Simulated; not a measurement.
# Ge2Co2Yb, r2SCAN: a self-consistent calculation at fixed positions

Program: an electronic-structure code (development build), plane waves with its own PAW datasets. The cell is a known structure type with other elements put in, at an estimated volume. It was generated, and needn't be a real material.

## Input

Lengths are in Å, energies in eV and positions fractional. Keys for the starting density, mixing and convergence are left out.

```yaml
crystal:
  lattice:
    - [0.0, 4.133084, 0.0]
    - [4.133084, 0.0, 0.0]
    - [2.066542, 2.066542, -4.800297]
  atoms:
    - { symbol: Ge, position: [0.375, 0.375, 0.25] }
    - { symbol: Ge, position: [0.625, 0.625, 0.75] }
    - { symbol: Co, position: [0.75, 0.25, 0.5] }
    - { symbol: Co, position: [0.25, 0.75, 0.5] }
    - { symbol: Yb, position: [0.0, 0.0, 0.0] }
kpoints:
  mp_grid: { grid: [5, 5, 4], shift: [0.5, 0.5, 0.5] }
magnetization:
  spin_polarized: false
scf:
  occupations: { method: fermi_dirac }
  lower_state_search: standard
hamiltonian:
  pseudopotentials: { kind: paw }
  xc: r2scan
basis:
  ecutwfc: 500
```

## Result

- Free energy: -32676.7665 eV per cell, -6535.3533 eV per atom (its zero depends on the PAW datasets)
- Energy extrapolated to zero smearing: -32676.6626 eV per cell
- Valence electrons: 86
- k-points at the start of the run: 30
- Spin: not polarised

Electrons near each atom are the smooth valence density's integral over a sphere (radii in Å: Ge 1.40, Co 1.39, Yb 1.40). The spheres may overlap, only waves up to 11 Å⁻¹ are summed, and the values aren't ionic charges.

| Atom | Electrons |
|---|---|
| Ge 1 | 13.35 |
| Ge 2 | 13.35 |
| Co 3 | 16.77 |
| Co 4 | 16.77 |
| Yb 5 | 22.17 |

Long-wave Fourier components of the smooth valence density, as its integral over the cell times exp(-iG·r), in electrons:

| h k l | d, Å | Re | Im |
|---|---|---|---|
| 0 0 1 | 4.800 | -9.85 | 0.00 |
| 0 1 0 | 3.796 | 3.09 | 0.00 |
| 0 1 1 | 3.796 | 3.09 | 0.00 |
| 1 0 0 | 3.796 | 3.09 | 0.00 |
| 1 0 1 | 3.796 | 3.09 | 0.00 |
| 1 1 1 | 2.922 | 10.3 | 0.00 |
| 1 -1 0 | 2.922 | 10.3 | 0.00 |
| 0 1 2 | 2.530 | 27.0 | 0.00 |
| 0 1 -1 | 2.530 | 27.0 | 0.00 |
| 1 0 2 | 2.530 | 27.0 | 0.00 |
| 1 0 -1 | 2.530 | 27.0 | 0.00 |
| 1 1 0 | 2.496 | 37.2 | 0.00 |
| 1 1 2 | 2.496 | 37.2 | 0.00 |
| 1 -1 1 | 2.496 | 37.2 | 0.00 |

This state isn't known to be the ground state.
